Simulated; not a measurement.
# In2Co3S2Ge, PBEsol: a self-consistent calculation at fixed positions

Program: an electronic-structure code (development build), plane waves with its own PAW datasets. The cell is a crystal's, with a point defect. It was generated, and needn't be a real material.

## Input

Lengths are in Å, energies in eV and positions fractional. Keys for the starting density, mixing and convergence are left out.

```yaml
crystal:
  lattice:
    - [-0.020991, -3.099253, 4.439791]
    - [2.620392, -1.664654, -4.464186]
    - [2.943708, 1.673059, 4.443613]
  atoms:
    - { symbol: In, position: [0.982092, 0.018286, 0.005488] }
    - { symbol: Co, position: [0.997502, 0.513695, 0.508389], spin: 3, spin_axis: [0.52692, 0.29948, 0.7954] }
    - { symbol: Co, position: [0.506837, 0.00358, 0.506935], spin: -3, spin_axis: [0.52692, 0.29948, 0.7954] }
    - { symbol: Co, position: [0.016603, 0.999686, 0.49253], spin: 3, spin_axis: [0.52692, 0.29948, 0.7954] }
    - { symbol: S, position: [0.706714, 0.239351, 0.821503] }
    - { symbol: S, position: [0.282176, 0.741094, 0.183188] }
    - { symbol: In, position: [0.483872, 0.489726, 0.489474] }
    - { symbol: Ge, position: [0.978483, 0.593938, 0.013476] }
kpoints:
  mp_grid: { grid: [4, 4, 4], shift: [0.0, 0.5, 0.5] }
magnetization:
  noncollinear: true
  spin_orbit: false
scf:
  occupations: { method: fermi_dirac, width: 0.0267 }
hamiltonian:
  pseudopotentials: { kind: paw }
  xc: pbesol
basis:
  ecutwfc: 420
```

## Result

- Free energy: -32349.7088 eV per cell, -4043.7136 eV per atom (its zero depends on the PAW datasets)
- Energy extrapolated to zero smearing: -32349.7052 eV per cell
- Valence electrons: 103
- k-points at the start of the run: 32
- Spin: spinor wavefunctions
- Total spin moment of the cell: about (0.7, 0.4, 1.1) μB

Electrons near each atom are the smooth valence density's integral over a sphere (radii in Å: In 1.40, Co 1.39, S 1.32, Ge 1.40). The spheres may overlap, only waves up to 11 Å⁻¹ are summed, and the values aren't ionic charges. The spin moments are the program's own, under a smooth weight round each atom that overlaps its neighbours', so an atom can show some of a neighbour's spin and they needn't add up to the total.

| Atom | Electrons | Spin moment (x, y, z), μB |
|---|---|---|
| In 1 | 11.67 | 0.00, 0.00, 0.00 |
| Co 2 | 17.02 | 0.27, 0.15, 0.40 |
| Co 3 | 17.23 | 0.23, 0.13, 0.34 |
| Co 4 | 17.32 | 0.18, 0.10, 0.28 |
| S 5 | 6.14 | 0.02, 0.01, 0.03 |
| S 6 | 6.17 | 0.02, 0.01, 0.03 |
| In 7 | 11.60 | 0.00, 0.00, -0.01 |
| Ge 8 | 14.43 | 0.01, 0.00, 0.01 |

Long-wave Fourier components of the smooth valence density, as its integral over the cell times exp(-iG·r), in electrons:

| h k l | d, Å | Re | Im |
|---|---|---|---|
| 0 0 1 | 4.629 | -29.4 | -1.32 |
| 1 0 0 | 4.460 | 24.1 | 0.91 |
| 1 -1 1 | 4.449 | 3.70 | -5.27 |
| 0 1 0 | 4.444 | 5.20 | 5.61 |
| 0 1 -1 | 3.918 | -11.9 | 3.96 |
| 1 -1 0 | 3.893 | -11.3 | -7.36 |
| 1 0 1 | 3.864 | 7.83 | 2.74 |
| 1 0 -1 | 2.807 | 14.7 | 4.56 |
| 1 -1 2 | 2.791 | -2.42 | -1.61 |
| 0 1 1 | 2.779 | -1.46 | 4.42 |
| 1 -2 1 | 2.719 | 8.69 | 9.14 |
| 1 1 0 | 2.713 | -2.43 | 5.98 |
| 2 -1 1 | 2.707 | -0.83 | 1.05 |
| 0 1 -2 | 2.404 | 0.69 | 2.89 |

This state isn't known to be the ground state.
